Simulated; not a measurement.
# TaBi6K2, r2SCAN: a self-consistent calculation at fixed positions

Program: an electronic-structure code (development build), plane waves with its own PAW datasets. The cell is a known structure type with other elements put in, at an estimated volume. It was generated, and needn't be a real material.

## Input

Lengths are in Å, energies in eV and positions fractional. Keys for the starting density, mixing and convergence are left out.

```yaml
crystal:
  lattice:
    - [0.0, 5.137994, 5.137994]
    - [5.137994, 0.0, 5.137994]
    - [5.137994, 5.137994, 0.0]
  atoms:
    - { symbol: Ta, position: [0.0, 0.0, 0.0] }
    - { symbol: Bi, position: [0.7601, 0.2399, 0.7601] }
    - { symbol: Bi, position: [0.7601, 0.2399, 0.2399] }
    - { symbol: Bi, position: [0.2399, 0.7601, 0.2399] }
    - { symbol: Bi, position: [0.2399, 0.7601, 0.7601] }
    - { symbol: Bi, position: [0.7601, 0.7601, 0.2399] }
    - { symbol: Bi, position: [0.2399, 0.2399, 0.7601] }
    - { symbol: K, position: [0.75, 0.75, 0.75] }
    - { symbol: K, position: [0.25, 0.25, 0.25] }
kpoints:
  mp_grid: { grid: [3, 3, 3], shift: [0.0, 0.0, 0.0] }
magnetization:
  spin_polarized: false
scf:
  occupations: { method: fermi_dirac }
  lower_state_search: "off"
hamiltonian:
  pseudopotentials: { kind: paw }
  xc: r2scan
basis:
  ecutwfc: 500
```

## Result

- Free energy: -87490.2530 eV per cell, -9721.1392 eV per atom (its zero depends on the PAW datasets)
- Energy extrapolated to zero smearing: -87490.1920 eV per cell
- Valence electrons: 121
- k-points at the start of the run: 4
- Spin: not polarised

Electrons near each atom are the smooth valence density's integral over a sphere (radii in Å: Ta 1.40, Bi 1.40, K 1.40). The spheres may overlap, only waves up to 11 Å⁻¹ are summed, and the values aren't ionic charges.

| Atom | Electrons |
|---|---|
| Ta 1 | 12.38 |
| Bi 2 | 13.01 |
| Bi 3 | 13.01 |
| Bi 4 | 13.01 |
| Bi 5 | 13.01 |
| Bi 6 | 13.01 |
| Bi 7 | 13.01 |
| K 8 | 7.87 |
| K 9 | 7.87 |

Long-wave Fourier components of the smooth valence density, as its integral over the cell times exp(-iG·r), in electrons:

| h k l | d, Å | Re | Im |
|---|---|---|---|
| 0 0 1 | 5.933 | 15.5 | 0.00 |
| 0 1 0 | 5.933 | 15.5 | 0.00 |
| 1 0 0 | 5.933 | 15.5 | 0.00 |
| 1 1 1 | 5.933 | 15.5 | 0.00 |
| 0 1 1 | 5.138 | 19.9 | 0.00 |
| 1 0 1 | 5.138 | 19.9 | 0.00 |
| 1 1 0 | 5.138 | 19.9 | 0.00 |
| 0 1 -1 | 3.633 | 1.19 | 0.00 |
| 1 0 -1 | 3.633 | 1.19 | 0.00 |
| 1 1 2 | 3.633 | 1.19 | 0.00 |
| 1 2 1 | 3.633 | 1.19 | 0.00 |
| 1 -1 0 | 3.633 | 1.19 | 0.00 |
| 2 1 1 | 3.633 | 1.19 | 0.00 |
| 0 1 2 | 3.098 | 5.92 | 0.00 |

This state isn't known to be the ground state.
